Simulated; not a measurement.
# Ba2F2BeCl, r2SCAN: a self-consistent calculation at fixed positions

Program: an electronic-structure code (development build), plane waves with its own PAW datasets. The cell is a crystal's, with a point defect. It was generated, and needn't be a real material.

## Input

Lengths are in Å, energies in eV and positions fractional. Keys for the starting density, mixing and convergence are left out.

```yaml
crystal:
  lattice:
    - [4.15474, 0.054087, 0.017318]
    - [0.054087, 4.242727, -0.039426]
    - [0.028476, -0.064827, 7.026923]
  atoms:
    - { symbol: Ba, position: [0.27202, 0.256208, 0.197655] }
    - { symbol: Ba, position: [0.752078, 0.754146, 0.789802] }
    - { symbol: F, position: [0.729538, 0.2879, 0.000669] }
    - { symbol: F, position: [0.243514, 0.76886, 0.993078] }
    - { symbol: Be, position: [0.22182, 0.232583, 0.653579] }
    - { symbol: Cl, position: [0.728943, 0.782436, 0.348596] }
kpoints:
  mp_grid: { grid: [4, 4, 3], shift: [0.0, 0.5, 0.0] }
magnetization:
  spin_polarized: false
scf:
  occupations: { method: methfessel_paxton, width: 0.0119 }
  lower_state_search: "off"
hamiltonian:
  pseudopotentials: { kind: paw }
  xc: r2scan
total_charge: -2
basis:
  ecutwfc: 500
```

## Result

- Free energy: -14713.2410 eV per cell, -2452.2068 eV per atom (its zero depends on the PAW datasets)
- Energy extrapolated to zero smearing: -14713.2409 eV per cell
- Valence electrons: 45
- k-points at the start of the run: 24
- Spin: not polarised

Electrons near each atom are the smooth valence density's integral over a sphere (radii in Å: Ba 1.40, F 0.96, Be 1.31, Cl 1.28). The spheres may overlap, only waves up to 11 Å⁻¹ are summed, and the values aren't ionic charges.

| Atom | Electrons |
|---|---|
| Ba 1 | 7.60 |
| Ba 2 | 7.63 |
| F 3 | 6.82 |
| F 4 | 6.81 |
| Be 5 | 1.69 |
| Cl 6 | 6.39 |

Long-wave Fourier components of the smooth valence density, as its integral over the cell times exp(-iG·r), in electrons:

| h k l | d, Å | Re | Im |
|---|---|---|---|
| 0 0 1 | 7.026 | 13.3 | -2.98 |
| 0 1 0 | 4.241 | 0.31 | 3.79 |
| 1 0 0 | 4.154 | -1.67 | 3.64 |
| 0 1 -1 | 3.661 | 3.60 | -1.88 |
| 0 1 1 | 3.601 | -6.09 | -2.50 |
| 1 0 1 | 3.589 | -4.60 | -1.06 |
| 1 0 -1 | 3.562 | 3.60 | -3.60 |
| 0 0 2 | 3.513 | 2.70 | 3.05 |
| 1 1 0 | 3.007 | 0.10 | -0.21 |
| 1 -1 0 | 2.930 | -0.18 | -1.92 |
| 1 1 -1 | 2.771 | 10.1 | -3.27 |
| 1 1 1 | 2.757 | 11.4 | 1.53 |
| 0 1 -2 | 2.731 | 5.94 | -1.81 |
| 1 -1 1 | 2.723 | -9.70 | -5.60 |

This state isn't known to be the ground state.
